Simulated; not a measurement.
# P3Ag3Ca3, a composed functional: a self-consistent calculation at fixed positions

Program: an electronic-structure code (development build), plane waves with its own PAW datasets. The cell is strained, with displaced atoms. It was generated, and needn't be a real material.

## Input

Lengths are in Å, energies in eV and positions fractional. Keys for the starting density, mixing and convergence are left out.

```yaml
crystal:
  lattice:
    - [6.855349, -0.012148, 0.051564]
    - [-3.438195, 6.086918, 0.188282]
    - [0.03055, 0.146448, 4.240678]
  atoms:
    - { symbol: P, position: [0.309185, 0.688235, 0.965077] }
    - { symbol: P, position: [0.656341, 0.311183, 0.993098] }
    - { symbol: Ag, position: [0.241082, 0.00584, 0.009846] }
    - { symbol: Ag, position: [0.772857, 0.758883, 0.96959] }
    - { symbol: Ag, position: [0.970715, 0.222232, 0.99596] }
    - { symbol: Ca, position: [0.605913, 0.998696, 0.502402] }
    - { symbol: Ca, position: [0.382469, 0.443777, 0.432582] }
    - { symbol: Ca, position: [0.965786, 0.527407, 0.503065] }
    - { symbol: P, position: [0.025937, 0.018012, 0.513139] }
kpoints:
  mp_grid: { grid: [2, 2, 3], shift: [0, 0, 0] }
magnetization:
  spin_polarized: false
scf:
  occupations: { method: gaussian, width: 0.1523 }
hamiltonian:
  pseudopotentials: { kind: paw }
  xc:
    exchange: pbe
    correlation: pbe
    exx: [{ coeff: 0.202, omega: 0.819 }, { coeff: 0.106 }]
basis:
  ecutwfc: 420
```

## Result

The hybrid ran on the mesh above. Its free energy and density were then corrected to a 3×3×4 mesh, by adding the change that a PBE run showed between the two meshes.

- Free energy: -30505.0443 eV per cell, -3389.4494 eV per atom (its zero depends on the PAW datasets)
- Valence electrons: 102
- k-points at the start of the run: 8
- Spin: not polarised

Electrons near each atom are the smooth valence density's integral over a sphere (radii in Å: P 1.39, Ag 1.40, Ca 1.40). The spheres may overlap, only waves up to 11 Å⁻¹ are summed, and the values aren't ionic charges.

| Atom | Electrons |
|---|---|
| P 1 | 4.56 |
| P 2 | 4.59 |
| Ag 3 | 18.24 |
| Ag 4 | 18.12 |
| Ag 5 | 18.24 |
| Ca 6 | 8.56 |
| Ca 7 | 8.51 |
| Ca 8 | 8.54 |
| P 9 | 4.61 |

Long-wave Fourier components of the smooth valence density, as the integral over the cell of the density times exp(-iG·r), in electrons:

| h k l | d, Å | Re | Im |
|---|---|---|---|
| 0 1 0 | 6.070 | 14.2 | -2.24 |
| 1 -1 0 | 5.980 | 10.6 | 3.00 |
| 1 0 0 | 5.958 | 15.7 | 3.22 |
| 0 0 1 | 4.232 | 27.9 | 0.75 |
| 0 1 1 | 3.591 | 14.5 | 2.33 |
| 1 0 1 | 3.530 | 9.92 | 3.65 |
| 1 -2 0 | 3.491 | -11.1 | -17.7 |
| 1 -1 -1 | 3.490 | 15.0 | -4.77 |
| 1 1 0 | 3.478 | -9.73 | -15.1 |
| 2 -1 0 | 3.427 | -12.7 | 10.2 |
| 1 -1 1 | 3.421 | 14.4 | -5.26 |
| 1 0 -1 | 3.376 | 19.6 | -1.48 |
| 0 1 -1 | 3.364 | 21.3 | -1.11 |
| 0 2 0 | 3.035 | 2.43 | -2.48 |

This state isn't known to be the ground state.
